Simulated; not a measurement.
# Rb4Mn2F12Cl, r2SCAN: a self-consistent calculation at fixed positions

Program: an electronic-structure code (development build), plane waves with its own PAW datasets. The cell is a crystal's, with a point defect. It was generated, and needn't be a real material.

## Input

Lengths are in Å, energies in eV and positions fractional. Keys for the starting density, mixing and convergence are left out.

```yaml
crystal:
  lattice:
    - [-4.356601, 0.004601, 4.286903]
    - [4.310125, 0.043377, 4.240427]
    - [0.038776, 8.554049, 0.047978]
  atoms:
    - { symbol: Rb, position: [0.995349, 0.497315, 0.222715] }
    - { symbol: Rb, position: [0.519282, 0.015849, 0.720126] }
    - { symbol: Rb, position: [0.993758, 0.47575, 0.764022] }
    - { symbol: Rb, position: [0.4946, 0.986421, 0.262876] }
    - { symbol: Mn, position: [0.979436, 0.984268, 0.989979], spin: 4.5 }
    - { symbol: Mn, position: [0.516581, 0.456464, 0.504313], spin: -4.5 }
    - { symbol: F, position: [0.319772, 0.727074, 0.507475] }
    - { symbol: F, position: [0.824025, 0.193648, 0.97579] }
    - { symbol: F, position: [0.957114, 0.028, 0.181897] }
    - { symbol: F, position: [0.477815, 0.493782, 0.724473] }
    - { symbol: F, position: [0.213604, 0.815413, 0.993132] }
    - { symbol: F, position: [0.697197, 0.280847, 0.505109] }
    - { symbol: F, position: [0.021914, 0.003757, 0.782145] }
    - { symbol: F, position: [0.459562, 0.47436, 0.29083] }
    - { symbol: F, position: [0.184709, 0.253584, 0.012976] }
    - { symbol: F, position: [0.69708, 0.704137, 0.511952] }
    - { symbol: F, position: [0.293804, 0.296891, 0.49846] }
    - { symbol: F, position: [0.803186, 0.803302, 0.994852] }
    - { symbol: Cl, position: [0.91061, 0.930245, 0.469445] }
kpoints:
  mp_grid: { grid: [3, 3, 2], shift: [0.5, 0.0, 0.5] }
magnetization:
  spin_polarized: true
scf:
  occupations: { method: fermi_dirac }
hamiltonian:
  pseudopotentials: { kind: paw }
  xc: r2scan
basis:
  ecutwfc: 500
```

## Result

- Free energy: -31731.4493 eV per cell, -1670.0763 eV per atom (its zero depends on the PAW datasets)
- Energy extrapolated to zero smearing: -31731.4491 eV per cell
- Valence electrons: 157
- k-points at the start of the run: 9
- Spin: collinear
- Total spin moment of the cell: about -1.0 μB

Electrons near each atom are the smooth valence density's integral over a sphere (radii in Å: Rb 1.40, Mn 1.40, F 0.96, Cl 1.28). The spheres may overlap, only waves up to 11 Å⁻¹ are summed, and the values aren't ionic charges. The spin moments are the program's own, from other spheres that don't overlap.

| Atom | Electrons | Spin moment, μB |
|---|---|---|
| Rb 1 | 7.47 | 0.00 |
| Rb 2 | 7.48 | 0.00 |
| Rb 3 | 7.47 | 0.00 |
| Rb 4 | 7.46 | 0.00 |
| Mn 5 | 19.08 | 2.06 |
| Mn 6 | 17.53 | -2.20 |
| F 7 | 6.71 | 0.01 |
| F 8 | 6.92 | 0.06 |
| F 9 | 6.85 | 0.04 |
| F 10 | 6.70 | -0.01 |
| F 11 | 6.77 | 0.06 |
| F 12 | 6.97 | -0.11 |
| F 13 | 6.77 | 0.03 |
| F 14 | 6.72 | -0.02 |
| F 15 | 6.73 | -0.01 |
| F 16 | 6.78 | -0.17 |
| F 17 | 6.83 | -0.09 |
| F 18 | 7.00 | 0.10 |
| Cl 19 | 6.16 | -0.40 |

Long-wave Fourier components of the smooth valence density, as its integral over the cell times exp(-iG·r), in electrons:

| h k l | d, Å | Re | Im |
|---|---|---|---|
| 0 0 1 | 8.553 | -4.97 | 2.67 |
| 1 0 0 | 6.111 | 5.36 | 4.93 |
| 0 1 0 | 6.045 | 6.75 | -4.14 |
| 1 0 1 | 4.976 | 47.4 | -1.89 |
| 0 1 1 | 4.970 | 35.6 | 1.46 |
| 1 0 -1 | 4.968 | 48.5 | -2.20 |
| 0 1 -1 | 4.904 | 35.2 | 1.25 |
| 1 -1 0 | 4.333 | 33.4 | 5.10 |
| 0 0 2 | 4.277 | 33.9 | -0.64 |
| 1 1 0 | 4.263 | 30.9 | 9.82 |
| 1 -1 -1 | 3.880 | -3.98 | 7.20 |
| 1 -1 1 | 3.851 | 0.69 | 7.45 |
| 1 1 1 | 3.833 | 0.98 | -0.03 |
| 1 1 -1 | 3.799 | -4.06 | -6.67 |

This state isn't known to be the ground state.
